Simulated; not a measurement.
# Rb3CsGe2S6, PBE: a self-consistent calculation at fixed positions

Program: an electronic-structure code (development build), plane waves with its own PAW datasets. The cell is a crystal's, with a point defect. It was generated, and needn't be a real material.

## Input

Lengths are in Å, energies in eV and positions fractional. Keys for the starting density, mixing and convergence are left out.

```yaml
crystal:
  lattice:
    - [0.053196, 7.122292, 0.070808]
    - [6.882099, -3.509361, -0.086152]
    - [1.297575, 3.48938, -8.037235]
  atoms:
    - { symbol: Rb, position: [0.861093, 0.569696, 0.818636] }
    - { symbol: Rb, position: [0.114891, 0.430753, 0.195769] }
    - { symbol: Cs, position: [0.299468, 0.210647, 0.647403] }
    - { symbol: Rb, position: [0.725415, 0.806511, 0.383109] }
    - { symbol: Ge, position: [0.416377, 0.066264, 0.193182] }
    - { symbol: Ge, position: [0.56447, 0.938296, 0.821353] }
    - { symbol: S, position: [0.713198, 0.995362, 0.004312] }
    - { symbol: S, position: [0.266936, 0.011788, 0.994518] }
    - { symbol: S, position: [0.591299, 0.374801, 0.224628] }
    - { symbol: S, position: [0.435514, 0.648094, 0.784735] }
    - { symbol: S, position: [0.23603, 0.819173, 0.373135] }
    - { symbol: S, position: [0.779702, 0.185164, 0.579205] }
kpoints:
  mp_grid: { grid: [3, 3, 3], shift: [0.0, 0.0, 0.5] }
magnetization:
  spin_polarized: false
scf:
  occupations: { method: fermi_dirac }
  lower_state_search: "off"
hamiltonian:
  pseudopotentials: { kind: paw }
  xc: pbe
basis:
  ecutwfc: 420
```

## Result

- Free energy: -29485.8743 eV per cell, -2457.1562 eV per atom (its zero depends on the PAW datasets)
- Energy extrapolated to zero smearing: -29485.8743 eV per cell
- Valence electrons: 100
- k-points at the start of the run: 14
- Spin: not polarised

Electrons near each atom are the smooth valence density's integral over a sphere (radii in Å: Rb 1.40, Cs 1.40, Ge 1.40, S 1.32). The spheres may overlap, only waves up to 11 Å⁻¹ are summed, and the values aren't ionic charges.

| Atom | Electrons |
|---|---|
| Rb 1 | 7.44 |
| Rb 2 | 7.45 |
| Cs 3 | 6.70 |
| Rb 4 | 7.45 |
| Ge 5 | 13.35 |
| Ge 6 | 13.34 |
| S 7 | 5.40 |
| S 8 | 5.33 |
| S 9 | 5.32 |
| S 10 | 5.45 |
| S 11 | 5.44 |
| S 12 | 5.24 |

Long-wave Fourier components of the smooth valence density, as its integral over the cell times exp(-iG·r), in electrons:

| h k l | d, Å | Re | Im |
|---|---|---|---|
| 0 0 1 | 8.062 | 9.99 | -1.29 |
| 0 1 0 | 6.816 | 22.0 | -0.02 |
| 1 0 1 | 6.036 | -18.4 | -3.91 |
| 1 -1 0 | 6.032 | -16.4 | -1.35 |
| 1 0 0 | 5.801 | -24.3 | 0.79 |
| 0 1 1 | 5.682 | -0.11 | 0.08 |
| 1 -1 1 | 5.665 | -22.1 | 0.12 |
| 0 1 -1 | 4.831 | 13.0 | 0.65 |
| 1 -1 -1 | 4.280 | 3.20 | -2.23 |
| 1 0 2 | 4.228 | 0.16 | 3.26 |
| 0 0 2 | 4.031 | -21.1 | 4.23 |
| 1 0 -1 | 3.992 | 3.29 | -0.08 |
| 1 -1 2 | 3.905 | -0.50 | 2.75 |
| 1 1 1 | 3.869 | -7.14 | -2.48 |

This state isn't known to be the ground state.
